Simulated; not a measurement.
# Ag2Cs2Y2Se6, r2SCAN: a self-consistent calculation at fixed positions

Program: an electronic-structure code (development build), plane waves with its own PAW datasets. The cell is a known structure type with other elements put in, at an estimated volume. It was generated, and needn't be a real material.

## Input

Lengths are in Å, energies in eV and positions fractional. Keys for the starting density, mixing and convergence are left out.

```yaml
crystal:
  lattice:
    - [4.221357, 0.0, 0.0]
    - [2.110679, -7.917169, 0.0]
    - [0.0, 0.0, -10.993763]
  atoms:
    - { symbol: Ag, position: [0.45284, 0.09432, 0.75] }
    - { symbol: Ag, position: [0.54716, 0.90568, 0.25] }
    - { symbol: Cs, position: [0.74367, 0.51266, 0.75] }
    - { symbol: Cs, position: [0.25633, 0.48734, 0.25] }
    - { symbol: "Y", position: [0.0, 0.0, 0.0] }
    - { symbol: "Y", position: [0.0, 0.0, 0.5] }
    - { symbol: Se, position: [0.3784, 0.2432, 0.95839] }
    - { symbol: Se, position: [0.6216, 0.7568, 0.45839] }
    - { symbol: Se, position: [0.6216, 0.7568, 0.04161] }
    - { symbol: Se, position: [0.3784, 0.2432, 0.54161] }
    - { symbol: Se, position: [0.06009, 0.87982, 0.75] }
    - { symbol: Se, position: [0.93991, 0.12018, 0.25] }
kpoints:
  mp_grid: { grid: [5, 3, 2], shift: [0.0, 0.5, 0.0] }
magnetization:
  spin_polarized: false
scf:
  occupations: { method: fermi_dirac }
  lower_state_search: "off"
hamiltonian:
  pseudopotentials: { kind: paw }
  xc: r2scan
basis:
  ecutwfc: 500
```

## Result

- Free energy: -67184.0358 eV per cell, -5598.6697 eV per atom (its zero depends on the PAW datasets)
- Energy extrapolated to zero smearing: -67183.8880 eV per cell
- Valence electrons: 174
- k-points at the start of the run: 16
- Spin: not polarised

Electrons near each atom are the smooth valence density's integral over a sphere (radii in Å: Ag 1.40, Cs 1.40, Y 1.40, Se 1.40). The spheres may overlap, only waves up to 11 Å⁻¹ are summed, and the values aren't ionic charges.

| Atom | Electrons |
|---|---|
| Ag 1 | 18.11 |
| Ag 2 | 18.11 |
| Cs 3 | 6.70 |
| Cs 4 | 6.70 |
| Y 5 | 8.73 |
| Y 6 | 8.73 |
| Se 7 | 15.06 |
| Se 8 | 15.06 |
| Se 9 | 15.06 |
| Se 10 | 15.06 |
| Se 11 | 15.05 |
| Se 12 | 15.05 |

Long-wave Fourier components of the smooth valence density, as its integral over the cell times exp(-iG·r), in electrons:

| h k l | d, Å | Re | Im |
|---|---|---|---|
| 0 1 0 | 7.917 | 58.2 | 0.00 |
| 0 1 1 | 6.425 | 13.2 | 0.00 |
| 0 1 -1 | 6.425 | -13.2 | 0.00 |
| 0 0 2 | 5.497 | -8.04 | 0.00 |
| 0 1 2 | 4.515 | -18.1 | 0.00 |
| 0 1 -2 | 4.515 | -18.1 | 0.00 |
| 1 1 0 | 4.079 | -28.6 | 0.00 |
| 1 0 0 | 4.079 | -28.6 | 0.00 |
| 0 2 0 | 3.959 | -15.5 | 0.00 |
| 1 1 1 | 3.824 | -17.8 | 0.00 |
| 1 1 -1 | 3.824 | 17.8 | 0.00 |
| 1 0 1 | 3.824 | 17.8 | 0.00 |
| 1 0 -1 | 3.824 | -17.8 | 0.00 |
| 0 2 1 | 3.724 | 4.41 | 0.00 |

This state isn't known to be the ground state.
